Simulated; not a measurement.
# Fe6O7, r2SCAN: a self-consistent calculation at fixed positions

Program: an electronic-structure code (development build), plane waves with its own PAW datasets. The cell is a crystal's, with a point defect. It was generated, and needn't be a real material.

## Input

Lengths are in Å, energies in eV and positions fractional. Keys for the starting density, mixing and convergence are left out.

```yaml
crystal:
  lattice:
    - [0.011462, 4.173263, 4.139603]
    - [4.187542, 0.074376, 4.076688]
    - [4.232457, 4.155264, 0.029461]
  atoms:
    - { symbol: Fe, position: [0.159023, 0.115723, 0.103297] }
    - { symbol: Fe, position: [0.856504, 0.868314, 0.872827] }
    - { symbol: Fe, position: [0.474445, 0.507814, 0.538705] }
    - { symbol: Fe, position: [0.986246, 0.504487, 0.476667] }
    - { symbol: Fe, position: [0.541445, 0.49404, 0.993132] }
    - { symbol: Fe, position: [0.500642, 0.011474, 0.491948] }
    - { symbol: O, position: [0.247489, 0.272383, 0.251999] }
    - { symbol: O, position: [0.278828, 0.234773, 0.702682] }
    - { symbol: O, position: [0.733177, 0.282718, 0.747989] }
    - { symbol: O, position: [0.687155, 0.275189, 0.268248] }
    - { symbol: O, position: [0.749375, 0.774882, 0.706724] }
    - { symbol: O, position: [0.288884, 0.718298, 0.254362] }
    - { symbol: O, position: [0.754594, 0.747372, 0.287194] }
kpoints:
  mp_grid: { grid: [4, 4, 4], shift: [0.5, 0.5, 0.0] }
magnetization:
  spin_polarized: false
scf:
  occupations: { method: fermi_dirac, width: 0.1101 }
  lower_state_search: "off"
hamiltonian:
  pseudopotentials: { kind: paw }
  xc: r2scan
basis:
  ecutwfc: 500
```

## Result

- Free energy: -30884.9806 eV per cell, -2375.7677 eV per atom (its zero depends on the PAW datasets)
- Energy extrapolated to zero smearing: -30884.6966 eV per cell
- Valence electrons: 138
- k-points at the start of the run: 32
- Spin: not polarised

Electrons near each atom are the smooth valence density's integral over a sphere (radii in Å: Fe 1.40, O 0.95). The spheres may overlap, only waves up to 11 Å⁻¹ are summed, and the values aren't ionic charges.

| Atom | Electrons |
|---|---|
| Fe 1 | 15.89 |
| Fe 2 | 15.89 |
| Fe 3 | 15.99 |
| Fe 4 | 16.55 |
| Fe 5 | 16.39 |
| Fe 6 | 16.69 |
| O 7 | 5.69 |
| O 8 | 5.75 |
| O 9 | 5.74 |
| O 10 | 5.73 |
| O 11 | 5.76 |
| O 12 | 5.70 |
| O 13 | 5.76 |

Long-wave Fourier components of the smooth valence density, as its integral over the cell times exp(-iG·r), in electrons:

| h k l | d, Å | Re | Im |
|---|---|---|---|
| 1 1 1 | 4.826 | 10.5 | -5.15 |
| 1 0 0 | 4.809 | -15.7 | 6.92 |
| 0 0 1 | 4.779 | -11.6 | -2.85 |
| 0 1 0 | 4.711 | -10.4 | -4.67 |
| 0 1 1 | 4.204 | 5.98 | -0.45 |
| 1 0 1 | 4.126 | -7.26 | -0.69 |
| 1 1 0 | 4.093 | -9.52 | 1.20 |
| 1 1 2 | 2.965 | -19.5 | -11.4 |
| 1 0 -1 | 2.945 | 26.4 | 2.59 |
| 2 1 1 | 2.939 | -25.5 | 12.7 |
| 1 -1 0 | 2.925 | 26.5 | -6.91 |
| 1 2 1 | 2.920 | -17.8 | -8.64 |
| 0 1 -1 | 2.873 | 17.5 | -1.73 |
| 0 1 2 | 2.534 | -30.2 | 2.40 |

This state isn't known to be the ground state.
